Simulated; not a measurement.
# C3AsH5, r2SCAN: a self-consistent calculation at fixed positions

Program: an electronic-structure code (development build), plane waves with its own PAW datasets. The system is an isolated atom, molecule or cluster in a periodic box.

## Input

Lengths are in Å, energies in eV and positions fractional. Keys for the starting density, mixing and convergence are left out.

```yaml
crystal:
  lattice:
    - [17.523811, 0.0, 0.0]
    - [0.0, 13.908494, 0.0]
    - [0.0, 0.0, 13.729241]
  atoms:
    - { symbol: C, position: [0.626853506, 0.551466398, 0.488493389] }
    - { symbol: C, position: [0.552139628, 0.552211383, 0.452780316] }
    - { symbol: As, position: [0.457834236, 0.543789775, 0.421495877] }
    - { symbol: C, position: [0.379910178, 0.494549019, 0.509944829] }
    - { symbol: H, position: [0.638235496, 0.521788279, 0.556123185] }
    - { symbol: H, position: [0.669773971, 0.58393637, 0.439264454] }
    - { symbol: H, position: [0.330226029, 0.534097276, 0.500842756] }
    - { symbol: H, position: [0.369148792, 0.41606363, 0.490788482] }
    - { symbol: H, position: [0.403576093, 0.494060746, 0.578504123] }
kpoints:
  mp_grid: { grid: [1, 1, 1], shift: [0.0, 0.0, 0.0] }
magnetization:
  spin_polarized: false
scf:
  occupations: { method: fermi_dirac }
  lower_state_search: "off"
hamiltonian:
  pseudopotentials: { kind: paw }
  xc: r2scan
basis:
  ecutwfc: 500
```

## Result

- Free energy: -5694.3991 eV per cell, -632.7110 eV per atom (its zero depends on the PAW datasets)
- Energy extrapolated to zero smearing: -5694.2916 eV per cell
- Valence electrons: 32
- k-points at the start of the run: 1
- Spin: not polarised

Electrons near each atom are the smooth valence density's integral over a sphere (radii in Å: C 1.06, As 1.40, H 0.66). The spheres may overlap, only waves up to 11 Å⁻¹ are summed, and the values aren't ionic charges.

| Atom | Electrons |
|---|---|
| C 1 | 4.47 |
| C 2 | 4.12 |
| As 3 | 14.65 |
| C 4 | 4.51 |
| H 5 | 0.92 |
| H 6 | 0.83 |
| H 7 | 0.94 |
| H 8 | 0.81 |
| H 9 | 0.95 |

Long-wave Fourier components of the smooth valence density, as the integral over the cell of the density times exp(-iG·r), in electrons:

| h k l | d, Å | Re | Im |
|---|---|---|---|
| 1 0 0 | 17.524 | -26.7 | -2.96 |
| 0 1 0 | 13.909 | -29.9 | 6.69 |
| 0 0 1 | 13.729 | -29.0 | -7.84 |
| 1 1 0 | 10.894 | 24.0 | -2.84 |
| 1 -1 0 | 10.894 | 26.1 | 8.81 |
| 1 0 1 | 10.807 | 23.3 | 9.93 |
| 1 0 -1 | 10.807 | 24.9 | -4.90 |
| 0 1 1 | 9.771 | 29.6 | 1.32 |
| 0 1 -1 | 9.771 | 24.8 | -13.2 |
| 2 0 0 | 8.762 | 14.6 | 5.70 |
| 1 1 1 | 8.534 | -22.9 | -4.51 |
| 1 1 -1 | 8.534 | -20.0 | 9.71 |
| 1 -1 1 | 8.534 | -20.7 | -14.4 |
| 1 -1 -1 | 8.534 | -26.6 | -1.04 |

This state isn't known to be the ground state.
